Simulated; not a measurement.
# O6B2Ba6P, a composed functional: a self-consistent calculation at fixed positions

Program: an electronic-structure code (development build), plane waves with its own PAW datasets. The cell is a crystal's, with a point defect. It was generated, and needn't be a real material.

## Input

Lengths are in Å, energies in eV and positions fractional. Keys for the starting density, mixing and convergence are left out.

```yaml
crystal:
  lattice:
    - [2.831686, 4.814132, 0.004275]
    - [-2.81197, 4.802749, -0.001998]
    - [0.015398, 0.003227, 13.690789]
  atoms:
    - { symbol: O, position: [0.538578, 0.513144, 0.241947] }
    - { symbol: O, position: [0.488006, 0.025572, 0.744468] }
    - { symbol: O, position: [0.964479, 0.523733, 0.259176] }
    - { symbol: O, position: [0.506006, 0.484465, 0.750618] }
    - { symbol: O, position: [0.524508, 0.982953, 0.257885] }
    - { symbol: O, position: [0.022044, 0.503664, 0.750226] }
    - { symbol: B, position: [0.351608, 0.321294, 0.748411] }
    - { symbol: B, position: [0.655604, 0.683092, 0.231323] }
    - { symbol: Ba, position: [0.326291, 0.381418, 0.105216] }
    - { symbol: Ba, position: [0.681987, 0.659448, 0.593563] }
    - { symbol: Ba, position: [0.368191, 0.30041, 0.396923] }
    - { symbol: Ba, position: [0.664963, 0.657268, 0.899346] }
    - { symbol: Ba, position: [0.025182, 0.960677, 0.247431] }
    - { symbol: Ba, position: [0.006142, 0.994019, 0.745842] }
    - { symbol: P, position: [0.993447, 0.013079, 0.010156] }
kpoints:
  mp_grid: { grid: [4, 4, 2], shift: [0.0, 0.5, 0.0] }
magnetization:
  spin_polarized: false
scf:
  occupations: { method: fermi_dirac }
  lower_state_search: "off"
hamiltonian:
  pseudopotentials: { kind: paw }
  xc: { exchange: r2scan, correlation: pbesol }
basis:
  ecutwfc: 500
```

## Result

- Free energy: -40361.0876 eV per cell, -2690.7392 eV per atom (its zero depends on the PAW datasets)
- Energy extrapolated to zero smearing: -40361.0015 eV per cell
- Valence electrons: 107
- k-points at the start of the run: 16
- Spin: not polarised

Electrons near each atom are the smooth valence density's integral over a sphere (radii in Å: O 0.95, B 1.15, Ba 1.40, P 1.39). The spheres may overlap, only waves up to 11 Å⁻¹ are summed, and the values aren't ionic charges.

| Atom | Electrons |
|---|---|
| O 1 | 5.89 |
| O 2 | 5.83 |
| O 3 | 5.76 |
| O 4 | 5.78 |
| O 5 | 5.81 |
| O 6 | 5.73 |
| B 7 | 3.83 |
| B 8 | 4.20 |
| Ba 9 | 7.38 |
| Ba 10 | 7.35 |
| Ba 11 | 7.37 |
| Ba 12 | 7.35 |
| Ba 13 | 7.41 |
| Ba 14 | 7.38 |
| P 15 | 4.33 |

Long-wave Fourier components of the smooth valence density, as its integral over the cell times exp(-iG·r), in electrons:

| h k l | d, Å | Re | Im |
|---|---|---|---|
| 0 0 1 | 13.691 | 4.22 | -0.95 |
| 0 0 2 | 6.845 | -41.1 | -1.41 |
| 1 0 0 | 4.876 | -9.59 | 2.26 |
| 0 1 0 | 4.859 | -9.75 | 2.35 |
| 1 1 0 | 4.808 | -7.52 | 0.86 |
| 1 0 1 | 4.596 | -1.60 | -0.10 |
| 1 0 -1 | 4.590 | 9.04 | -1.23 |
| 0 1 -1 | 4.581 | 4.69 | 1.23 |
| 0 1 1 | 4.577 | -3.08 | 0.99 |
| 0 0 3 | 4.564 | 3.25 | -0.41 |
| 1 1 1 | 4.537 | 12.1 | -0.55 |
| 1 1 -1 | 4.536 | -0.42 | 0.11 |
| 1 0 2 | 3.976 | 1.50 | -1.42 |
| 1 0 -2 | 3.967 | 2.68 | 0.94 |

This state isn't known to be the ground state.
